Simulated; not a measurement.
# Rb7O2Au5, LDA: a self-consistent calculation at fixed positions

Program: an electronic-structure code (development build), plane waves with its own PAW datasets. The cell matches entry 1510569 of the Crystallography Open Database, at 0.975 times its volume per atom.

## Input

Lengths are in Å, energies in eV and positions fractional. Keys for the starting density, mixing and convergence are left out.

```yaml
crystal:
  lattice:
    - [-2.81835895, 4.62438914, 8.25280939]
    - [2.81835895, -4.62438914, 8.25280939]
    - [2.81835895, 4.62438914, -8.25280939]
  atoms:
    - { symbol: Rb, position: [0.5, 0.0, 0.5] }
    - { symbol: O, position: [0.22, 0.0, 0.22] }
    - { symbol: O, position: [0.78, 0.0, 0.78] }
    - { symbol: Au, position: [0.0, 0.0, 0.0] }
    - { symbol: Au, position: [0.193, 0.693, 0.5] }
    - { symbol: Au, position: [0.807, 0.307, 0.5] }
    - { symbol: Rb, position: [0.789, 0.5, 0.289] }
    - { symbol: Rb, position: [0.211, 0.5, 0.711] }
    - { symbol: Rb, position: [0.388, 0.166, 0.222] }
    - { symbol: Rb, position: [0.944, 0.166, 0.778] }
    - { symbol: Rb, position: [0.612, 0.834, 0.778] }
    - { symbol: Rb, position: [0.056, 0.834, 0.222] }
    - { symbol: Au, position: [0.348, 0.348, 0.0] }
    - { symbol: Au, position: [0.652, 0.652, 0.0] }
kpoints:
  mp_grid: { grid: [3, 4, 4], shift: [0.0, 0.0, 0.0] }
magnetization:
  spin_polarized: false
scf:
  occupations: { method: cold, width: 0.1048 }
  lower_state_search: "off"
hamiltonian:
  pseudopotentials: { kind: paw }
  xc: lda
basis:
  ecutwfc: 420
```

## Result

- Free energy: -87632.4410 eV per cell, -6259.4601 eV per atom (its zero depends on the PAW datasets)
- Energy extrapolated to zero smearing: -87632.4410 eV per cell
- Valence electrons: 170
- k-points at the start of the run: 26
- Spin: not polarised

Electrons near each atom are the smooth valence density's integral over a sphere (radii in Å: Rb 1.40, O 0.95, Au 1.40). The spheres may overlap, only waves up to 11 Å⁻¹ are summed, and the values aren't ionic charges.

| Atom | Electrons |
|---|---|
| Rb 1 | 7.49 |
| O 2 | 5.56 |
| O 3 | 5.56 |
| Au 4 | 17.99 |
| Au 5 | 17.74 |
| Au 6 | 17.74 |
| Rb 7 | 7.47 |
| Rb 8 | 7.47 |
| Rb 9 | 7.46 |
| Rb 10 | 7.46 |
| Rb 11 | 7.46 |
| Rb 12 | 7.46 |
| Au 13 | 17.73 |
| Au 14 | 17.73 |

Long-wave Fourier components of the smooth valence density, as its integral over the cell times exp(-iG·r), in electrons:

| h k l | d, Å | Re | Im |
|---|---|---|---|
| 1 1 -1 | 8.253 | -0.96 | 0.00 |
| 0 1 -1 | 8.068 | 10.6 | 0.00 |
| 1 0 0 | 8.068 | 10.6 | 0.00 |
| 0 1 0 | 5.334 | 4.15 | 0.00 |
| 1 0 -1 | 5.334 | 4.15 | 0.00 |
| 0 0 1 | 4.813 | 12.7 | 0.00 |
| 1 -1 0 | 4.813 | 12.7 | 0.00 |
| 1 2 -2 | 4.729 | 12.5 | 0.00 |
| 2 1 -1 | 4.729 | 12.5 | 0.00 |
| 1 -1 1 | 4.624 | 38.9 | 0.00 |
| 0 2 -1 | 4.158 | 18.5 | 0.00 |
| 1 1 0 | 4.158 | 18.5 | 0.00 |
| 1 1 -2 | 4.158 | 18.5 | 0.00 |
| 2 0 -1 | 4.158 | 18.5 | 0.00 |

This state isn't known to be the ground state.
